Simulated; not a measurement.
# Pb2Se3SN4C4, PBE: a self-consistent calculation at fixed positions

Program: an electronic-structure code (development build), plane waves with its own PAW datasets. The cell is a crystal's, with a point defect. It was generated, and needn't be a real material.

## Input

Lengths are in Å, energies in eV and positions fractional. Keys for the starting density, mixing and convergence are left out.

```yaml
crystal:
  lattice:
    - [4.946745, 3.352779, -0.001371]
    - [4.953511, -3.362739, 0.030805]
    - [0.37735, 0.039907, -8.401956]
  atoms:
    - { symbol: Pb, position: [0.889415, 0.106035, 0.75089] }
    - { symbol: Pb, position: [0.111731, 0.897122, 0.247336] }
    - { symbol: Se, position: [0.766442, 0.649787, 0.66874] }
    - { symbol: Se, position: [0.343043, 0.22711, 0.829014] }
    - { symbol: Se, position: [0.231709, 0.34567, 0.330615] }
    - { symbol: S, position: [0.642006, 0.766558, 0.176] }
    - { symbol: "N", position: [0.276303, 0.837306, 0.562293] }
    - { symbol: "N", position: [0.176253, 0.722411, 0.952405] }
    - { symbol: "N", position: [0.716525, 0.172531, 0.448335] }
    - { symbol: "N", position: [0.824938, 0.287485, 0.058556] }
    - { symbol: C, position: [0.493109, 0.750177, 0.59498] }
    - { symbol: C, position: [0.235473, 0.52372, 0.899076] }
    - { symbol: C, position: [0.509777, 0.252757, 0.401857] }
    - { symbol: C, position: [0.74974, 0.481205, 0.106129] }
kpoints:
  mp_grid: { grid: [3, 3, 2], shift: [0.0, 0.5, 0.0] }
magnetization:
  spin_polarized: false
scf:
  occupations: { method: fermi_dirac }
  lower_state_search: "off"
hamiltonian:
  pseudopotentials: { kind: paw }
  xc: pbe
basis:
  ecutwfc: 420
```

## Result

- Free energy: -43658.0293 eV per cell, -3118.4307 eV per atom (its zero depends on the PAW datasets)
- Energy extrapolated to zero smearing: -43658.0293 eV per cell
- Valence electrons: 118
- k-points at the start of the run: 10
- Spin: not polarised

Electrons near each atom are the smooth valence density's integral over a sphere (radii in Å: Pb 1.40, Se 1.40, S 1.32, N 1.02, C 1.06). The spheres may overlap, only waves up to 11 Å⁻¹ are summed, and the values aren't ionic charges.

| Atom | Electrons |
|---|---|
| Pb 1 | 11.76 |
| Pb 2 | 11.74 |
| Se 3 | 15.52 |
| Se 4 | 15.32 |
| Se 5 | 15.48 |
| S 6 | 5.52 |
| N 7 | 5.13 |
| N 8 | 5.22 |
| N 9 | 5.17 |
| N 10 | 5.34 |
| C 11 | 4.69 |
| C 12 | 4.65 |
| C 13 | 4.72 |
| C 14 | 4.82 |

Long-wave Fourier components of the smooth valence density, as its integral over the cell times exp(-iG·r), in electrons:

| h k l | d, Å | Re | Im |
|---|---|---|---|
| 0 0 1 | 8.403 | -4.94 | 8.25 |
| 0 1 0 | 5.562 | -0.02 | -9.63 |
| 1 0 0 | 5.550 | 5.44 | -8.09 |
| 1 1 0 | 4.946 | -4.27 | 2.38 |
| 1 0 1 | 4.699 | -10.0 | -8.32 |
| 0 1 1 | 4.672 | -1.91 | -2.50 |
| 0 1 -1 | 4.605 | -1.05 | -5.25 |
| 1 0 -1 | 4.565 | 18.6 | -0.12 |
| 1 1 1 | 4.343 | 7.91 | -5.39 |
| 0 0 2 | 4.201 | -25.8 | 6.50 |
| 1 1 -1 | 4.186 | 1.12 | 9.02 |
| 1 0 2 | 3.402 | 24.1 | -0.05 |
| 0 1 2 | 3.378 | 25.5 | 6.02 |
| 1 -1 0 | 3.358 | 16.8 | -6.27 |

This state isn't known to be the ground state.
